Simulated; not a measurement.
# SbLa2I2, Hartree-Fock: a self-consistent calculation at fixed positions

Program: an electronic-structure code (development build), plane waves with its own PAW datasets. The cell is a known structure type with other elements put in, then strained and with its atoms displaced. It was generated, and needn't be a real material.

## Input

Lengths are in Å, energies in eV and positions fractional. Keys for the starting density, mixing and convergence are left out.

```yaml
crystal:
  lattice:
    - [2.164393, 3.858229, 0.042618]
    - [-2.33098, 3.954408, 0.01993]
    - [-2.220249, 1.438055, 10.951018]
  atoms:
    - { symbol: Sb, position: [0.929426, 0.951312, 0.999026] }
    - { symbol: La, position: [0.395314, 0.134723, 0.1467] }
    - { symbol: La, position: [0.554419, 0.767603, 0.851964] }
    - { symbol: I, position: [0.868738, 0.371268, 0.37284] }
    - { symbol: I, position: [0.185013, 0.572867, 0.647404] }
kpoints:
  mp_grid: { grid: [3, 3, 1], shift: [0, 0, 0] }
magnetization:
  spin_polarized: false
scf:
  occupations: { method: gaussian, width: 0.0406 }
hamiltonian:
  pseudopotentials: { kind: paw }
  xc: hf
basis:
  ecutwfc: 420
```

## Result

The hybrid ran on the mesh above. Its free energy and density were then corrected to a 5×5×2 mesh, by adding the change that a PBE run showed between the two meshes.

- Free energy: -33690.2588 eV per cell, -6738.0518 eV per atom (its zero depends on the PAW datasets)
- Valence electrons: 71
- k-points at the start of the run: 5
- Spin: not polarised

Electrons near each atom are the smooth valence density's integral over a sphere (radii in Å: Sb 1.40, La 1.40, I 1.40). The spheres may overlap, only waves up to 11 Å⁻¹ are summed, and the values aren't ionic charges.

| Atom | Electrons |
|---|---|
| Sb 1 | 13.60 |
| La 2 | 8.06 |
| La 3 | 8.04 |
| I 4 | 15.11 |
| I 5 | 15.13 |

Long-wave Fourier components of the smooth valence density, as its integral over the cell times exp(-iG·r), in electrons:

| h k l | d, Å | Re | Im |
|---|---|---|---|
| 0 0 1 | 10.950 | 5.11 | 1.47 |
| 0 0 2 | 5.475 | 4.28 | 0.75 |
| 0 1 1 | 3.938 | 7.00 | 1.90 |
| 1 1 0 | 3.869 | 1.37 | 3.43 |
| 0 1 0 | 3.858 | -4.84 | 1.18 |
| 1 1 1 | 3.812 | -11.4 | 8.48 |
| 1 0 0 | 3.805 | 13.3 | 0.89 |
| 1 0 -1 | 3.710 | -15.5 | 6.73 |
| 0 0 3 | 3.650 | 20.6 | -3.80 |
| 0 1 2 | 3.571 | 16.8 | 0.91 |
| 1 1 -1 | 3.503 | 15.5 | 3.77 |
| 1 0 1 | 3.489 | 6.67 | 1.42 |
| 0 1 -1 | 3.398 | 39.4 | 10.8 |
| 1 1 2 | 3.380 | 35.3 | 7.59 |

This state isn't known to be the ground state.
